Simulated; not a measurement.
# S3MnCa, PBE0: a self-consistent calculation at fixed positions

Program: an electronic-structure code (development build), plane waves with its own PAW datasets. The cell is a known structure type with other elements put in, at an estimated volume. It was generated, and needn't be a real material.

## Input

Lengths are in Å, energies in eV and positions fractional. Keys for the starting density, mixing and convergence are left out.

```yaml
crystal:
  lattice:
    - [4.677084, 0.0, 0.0]
    - [0.0, 4.677084, 0.0]
    - [0.0, 0.0, 4.677084]
  atoms:
    - { symbol: S, position: [0.5, 0.5, 0.0] }
    - { symbol: S, position: [0.0, 0.5, 0.5] }
    - { symbol: S, position: [0.5, 0.0, 0.5] }
    - { symbol: Mn, position: [0.5, 0.5, 0.5], spin: 3.15 }
    - { symbol: Ca, position: [0.0, 0.0, 0.0] }
  symmetry: { detect: false, time_reversal: true }
kpoints:
  mp_grid: { grid: [2, 2, 2], shift: [0, 0, 0] }
magnetization:
  spin_polarized: true
scf:
  occupations: { method: fermi_dirac }
hamiltonian:
  pseudopotentials: { kind: paw }
  xc: pbe0
basis:
  ecutwfc: 420
```

## Result

The hybrid ran on the mesh above. Its free energy and density were then corrected to a 4×4×4 mesh, by adding the change that a PBE run showed between the two meshes.

- Free energy: -8429.0672 eV per cell, -1685.8134 eV per atom (its zero depends on the PAW datasets)
- Valence electrons: 43
- k-points at the start of the run: 8
- Spin: collinear
- Total spin moment of the cell: about 4.0 μB

Electrons near each atom are the smooth valence density's integral over a sphere (radii in Å: S 1.32, Mn 1.40, Ca 1.40). The spheres may overlap, only waves up to 11 Å⁻¹ are summed, and the values aren't ionic charges. The spin moments are the program's own, from other spheres that don't overlap.

| Atom | Electrons | Spin moment, μB |
|---|---|---|
| S 1 | 5.34 | 0.04 |
| S 2 | 5.32 | -0.01 |
| S 3 | 5.34 | 0.04 |
| Mn 4 | 14.65 | 3.96 |
| Ca 5 | 8.18 | 0.01 |

Long-wave Fourier components of the smooth valence density, as its integral over the cell times exp(-iG·r), in electrons:

| h k l | d, Å | Re | Im |
|---|---|---|---|
| 0 0 1 | 4.677 | -9.52 | 0.00 |
| 0 1 0 | 4.677 | -9.52 | 0.00 |
| 1 0 0 | 4.677 | -9.57 | 0.00 |
| 0 1 1 | 3.307 | 13.7 | 0.00 |
| 0 1 -1 | 3.307 | 13.7 | 0.00 |
| 1 0 1 | 3.307 | 13.7 | 0.00 |
| 1 0 -1 | 3.307 | 13.7 | 0.00 |
| 1 1 0 | 3.307 | 13.7 | 0.00 |
| 1 -1 0 | 3.307 | 13.7 | 0.00 |
| 1 1 1 | 2.700 | 1.80 | 0.00 |
| 1 1 -1 | 2.700 | 1.80 | 0.00 |
| 1 -1 1 | 2.700 | 1.80 | 0.00 |
| 1 -1 -1 | 2.700 | 1.80 | 0.00 |
| 0 0 2 | 2.338 | 17.4 | 0.00 |

This state isn't known to be the ground state.
